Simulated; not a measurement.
# Th2Cl8, PBE: a self-consistent calculation at fixed positions

Program: an electronic-structure code (development build), plane waves with its own PAW datasets. The cell matches entry 4031205 of the Crystallography Open Database, at 1.032 times its volume per atom.

## Input

Lengths are in Å, energies in eV and positions fractional. Keys for the starting density, mixing and convergence are left out.

```yaml
crystal:
  lattice:
    - [-4.289793, 4.289793, 3.780535]
    - [4.289793, -4.289793, 3.780535]
    - [4.289793, 4.289793, -3.780535]
  atoms:
    - { symbol: Th, position: [0.125, 0.875, 0.25], spin: 0.1 }
    - { symbol: Th, position: [0.875, 0.125, 0.75], spin: 0.1 }
    - { symbol: Cl, position: [0.356, 0.795, 0.561], spin: 0.1 }
    - { symbol: Cl, position: [0.795, 0.734, 0.439], spin: 0.1 }
    - { symbol: Cl, position: [0.734, 0.795, 0.939], spin: 0.1 }
    - { symbol: Cl, position: [0.795, 0.356, 0.061], spin: 0.1 }
    - { symbol: Cl, position: [0.644, 0.205, 0.439], spin: 0.1 }
    - { symbol: Cl, position: [0.205, 0.644, 0.939], spin: 0.1 }
    - { symbol: Cl, position: [0.266, 0.205, 0.061], spin: 0.1 }
    - { symbol: Cl, position: [0.205, 0.266, 0.561], spin: 0.1 }
kpoints:
  mp_grid: { grid: [3, 3, 3], shift: [0.0, 0.0, 0.0] }
magnetization:
  spin_polarized: true
scf:
  occupations: { method: fermi_dirac, width: 0.0305 }
hamiltonian:
  pseudopotentials: { kind: paw }
  xc: pbe
basis:
  ecutwfc: 420
total_charge: -1.0
```

## Result

- Free energy: -35117.1629 eV per cell, -3511.7163 eV per atom (its zero depends on the PAW datasets)
- Energy extrapolated to zero smearing: -35117.1423 eV per cell
- Valence electrons: 81
- k-points at the start of the run: 6
- Spin: collinear
- Total spin moment of the cell: about 1.0 μB

Electrons near each atom are the smooth valence density's integral over a sphere (radii in Å: Th 1.40, Cl 1.28). The spheres may overlap, only waves up to 11 Å⁻¹ are summed, and the values aren't ionic charges. The spin moments are the program's own, from other spheres that don't overlap.

| Atom | Electrons | Spin moment, μB |
|---|---|---|
| Th 1 | 8.57 | 0.32 |
| Th 2 | 8.57 | 0.32 |
| Cl 3 | 6.27 | 0.00 |
| Cl 4 | 6.27 | 0.00 |
| Cl 5 | 6.27 | 0.00 |
| Cl 6 | 6.27 | 0.00 |
| Cl 7 | 6.27 | 0.00 |
| Cl 8 | 6.27 | 0.00 |
| Cl 9 | 6.27 | 0.00 |
| Cl 10 | 6.27 | 0.00 |

Long-wave Fourier components of the smooth valence density, as its integral over the cell times exp(-iG·r), in electrons:

| h k l | d, Å | Re | Im |
|---|---|---|---|
| 0 1 0 | 5.673 | 9.83 | 0.00 |
| 0 1 -1 | 5.673 | -9.83 | 0.00 |
| 1 0 0 | 5.673 | 9.83 | 0.00 |
| 1 0 -1 | 5.673 | 9.83 | 0.00 |
| 1 -1 1 | 4.290 | -18.5 | 0.00 |
| 1 -1 -1 | 4.290 | 18.5 | 0.00 |
| 2 -1 -1 | 3.422 | -2.41 | 0.00 |
| 0 1 1 | 3.422 | -2.41 | 0.00 |
| 0 1 -2 | 3.422 | 2.41 | 0.00 |
| 1 0 1 | 3.422 | 2.41 | 0.00 |
| 1 0 -2 | 3.422 | 2.41 | 0.00 |
| 1 -2 0 | 3.422 | 2.41 | 0.00 |
| 1 -2 1 | 3.422 | 2.41 | 0.00 |
| 2 -1 0 | 3.422 | 2.41 | 0.00 |

This state isn't known to be the ground state.
